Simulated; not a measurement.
# Nb3Mn3Si3, PBE: a self-consistent calculation at fixed positions

Program: an electronic-structure code (development build), plane waves with its own PAW datasets. The cell is a slab in vacuum. It was generated, and needn't be a real material.

## Input

Lengths are in Å, energies in eV and positions fractional. Keys for the starting density, mixing and convergence are left out.

```yaml
crystal:
  lattice:
    - [3.462546, 0.0, 0.0]
    - [-0.07442, -6.577753, 0.0]
    - [0.0, 0.0, 21.15031568]
  atoms:
    - { symbol: Nb, position: [0.345604, 0.592351, 0.56483849], spin: 1.0 }
    - { symbol: Nb, position: [0.370863, 0.161515, 0.51601538], spin: -1.0 }
    - { symbol: Nb, position: [0.435845, 0.480991, 0.40561271], spin: 1.0 }
    - { symbol: Mn, position: [0.934307, 0.826244, 0.47678114], spin: -4.5 }
    - { symbol: Mn, position: [0.93813, 0.301522, 0.59811475], spin: 4.5 }
    - { symbol: Mn, position: [0.033365, 0.166352, 0.40188526], spin: -4.5 }
    - { symbol: Si, position: [0.895009, 0.409399, 0.47807849] }
    - { symbol: Si, position: [0.964291, 0.930585, 0.58348356] }
    - { symbol: Si, position: [0.557658, 0.969701, 0.41141257] }
kpoints:
  mp_grid: { grid: [5, 3, 1], shift: [0.5, 0.0, 0.0] }
magnetization:
  spin_polarized: true
scf:
  occupations: { method: fermi_dirac }
hamiltonian:
  pseudopotentials: { kind: paw }
  xc: pbe
efield:
  axis: 3
  dipole_correction: true
basis:
  ecutwfc: 420
```

## Result

- Free energy: -27255.4997 eV per cell, -3028.3889 eV per atom (its zero depends on the PAW datasets)
- Energy extrapolated to zero smearing: -27255.3715 eV per cell
- Valence electrons: 96
- k-points at the start of the run: 8
- Spin: collinear
- Total spin moment of the cell: about -2.1 μB

Electrons near each atom are the smooth valence density's integral over a sphere (radii in Å: Nb 1.40, Mn 1.40, Si 1.40). The spheres may overlap, only waves up to 11 Å⁻¹ are summed, and the values aren't ionic charges. The spin moments are the program's own, from other spheres that don't overlap.

| Atom | Electrons | Spin moment, μB |
|---|---|---|
| Nb 1 | 11.28 | -0.19 |
| Nb 2 | 11.66 | -0.08 |
| Nb 3 | 11.47 | 0.07 |
| Mn 4 | 14.73 | -2.17 |
| Mn 5 | 14.58 | 2.30 |
| Mn 6 | 15.08 | -1.77 |
| Si 7 | 4.29 | 0.00 |
| Si 8 | 3.47 | 0.01 |
| Si 9 | 4.02 | 0.05 |

Long-wave Fourier components of the smooth valence density, as the integral over the cell of the density times exp(-iG·r), in electrons:

| h k l | d, Å | Re | Im |
|---|---|---|---|
| 0 0 1 | 21.150 | -84.6 | -3.59 |
| 0 0 2 | 10.575 | 55.4 | 5.26 |
| 0 0 3 | 7.050 | -20.1 | -4.29 |
| 0 1 0 | 6.578 | -2.27 | -17.3 |
| 0 1 1 | 6.281 | 0.60 | 8.89 |
| 0 1 -1 | 6.281 | 1.45 | 17.4 |
| 0 1 2 | 5.585 | 2.47 | 4.67 |
| 0 1 -2 | 5.585 | 2.10 | -10.0 |
| 0 0 4 | 5.288 | -8.51 | 1.45 |
| 0 1 3 | 4.809 | -5.54 | -18.0 |
| 0 1 -3 | 4.809 | -7.56 | -0.91 |
| 0 0 5 | 4.230 | 22.7 | 1.60 |
| 0 1 4 | 4.121 | 7.41 | 25.9 |
| 0 1 -4 | 4.121 | 13.4 | 10.3 |

This state isn't known to be the ground state.
